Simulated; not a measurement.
# OCrOs3, B3LYP: a self-consistent calculation at fixed positions

Program: an electronic-structure code (development build), plane waves with its own PAW datasets. The cell is a known structure type with other elements put in, at an estimated volume. It was generated, and needn't be a real material.

## Input

Lengths are in Å, energies in eV and positions fractional. Keys for the starting density, mixing and convergence are left out.

```yaml
crystal:
  lattice:
    - [4.05474302, 0.0, 0.0]
    - [0.0, 4.05474302, 0.0]
    - [0.0, 0.0, 4.05474302]
  atoms:
    - { symbol: O, position: [0.5, 0.5, 0.5] }
    - { symbol: Cr, position: [0.0, 0.0, 0.0], spin: 3.0 }
    - { symbol: Os, position: [0.0, 0.5, 0.5], spin: -2.0 }
    - { symbol: Os, position: [0.5, 0.0, 0.5], spin: 2.0 }
    - { symbol: Os, position: [0.5, 0.5, 0.0], spin: -2.0 }
kpoints:
  mp_grid: { grid: [3, 3, 3], shift: [0, 0, 0] }
magnetization:
  spin_polarized: true
scf:
  occupations: { method: fermi_dirac }
hamiltonian:
  pseudopotentials: { kind: paw }
  xc: b3lyp
basis:
  ecutwfc: 420
```

## Result

The hybrid ran on the mesh above. Its free energy and density were then corrected to a 5×5×5 mesh, by adding the change that a BLYP run showed between the two meshes.

- Free energy: -38137.9024 eV per cell, -7627.5805 eV per atom (its zero depends on the PAW datasets)
- Valence electrons: 68
- k-points at the start of the run: 6
- Spin: collinear
- Total spin moment of the cell: about 2.1 μB

Electrons near each atom are the smooth valence density's integral over a sphere (radii in Å: O 0.95, Cr 1.40, Os 1.40). The spheres may overlap, only waves up to 11 Å⁻¹ are summed, and the values aren't ionic charges. The spin moments are the program's own, from other spheres that don't overlap.

| Atom | Electrons | Spin moment, μB |
|---|---|---|
| O 1 | 6.05 | -0.03 |
| Cr 2 | 13.27 | 3.49 |
| Os 3 | 15.07 | -0.52 |
| Os 4 | 15.08 | -0.49 |
| Os 5 | 15.07 | -0.52 |

Long-wave Fourier components of the smooth valence density, as its integral over the cell times exp(-iG·r), in electrons:

| h k l | d, Å | Re | Im |
|---|---|---|---|
| 0 0 1 | 4.055 | -5.24 | 0.00 |
| 0 1 0 | 4.055 | -5.24 | 0.00 |
| 1 0 0 | 4.055 | -5.24 | 0.00 |
| 0 1 1 | 2.867 | 4.43 | 0.00 |
| 0 1 -1 | 2.867 | 4.43 | 0.00 |
| 1 0 1 | 2.867 | 4.44 | 0.00 |
| 1 0 -1 | 2.867 | 4.44 | 0.00 |
| 1 1 0 | 2.867 | 4.43 | 0.00 |
| 1 -1 0 | 2.867 | 4.43 | 0.00 |
| 1 1 1 | 2.341 | 24.1 | 0.00 |
| 1 1 -1 | 2.341 | 24.1 | 0.00 |
| 1 -1 1 | 2.341 | 24.1 | 0.00 |
| 1 -1 -1 | 2.341 | 24.1 | 0.00 |
| 0 0 2 | 2.027 | 25.5 | 0.00 |

This state isn't known to be the ground state. A hybrid can settle in a wrong state on a partly filled d or f shell, so these values are doubtful.
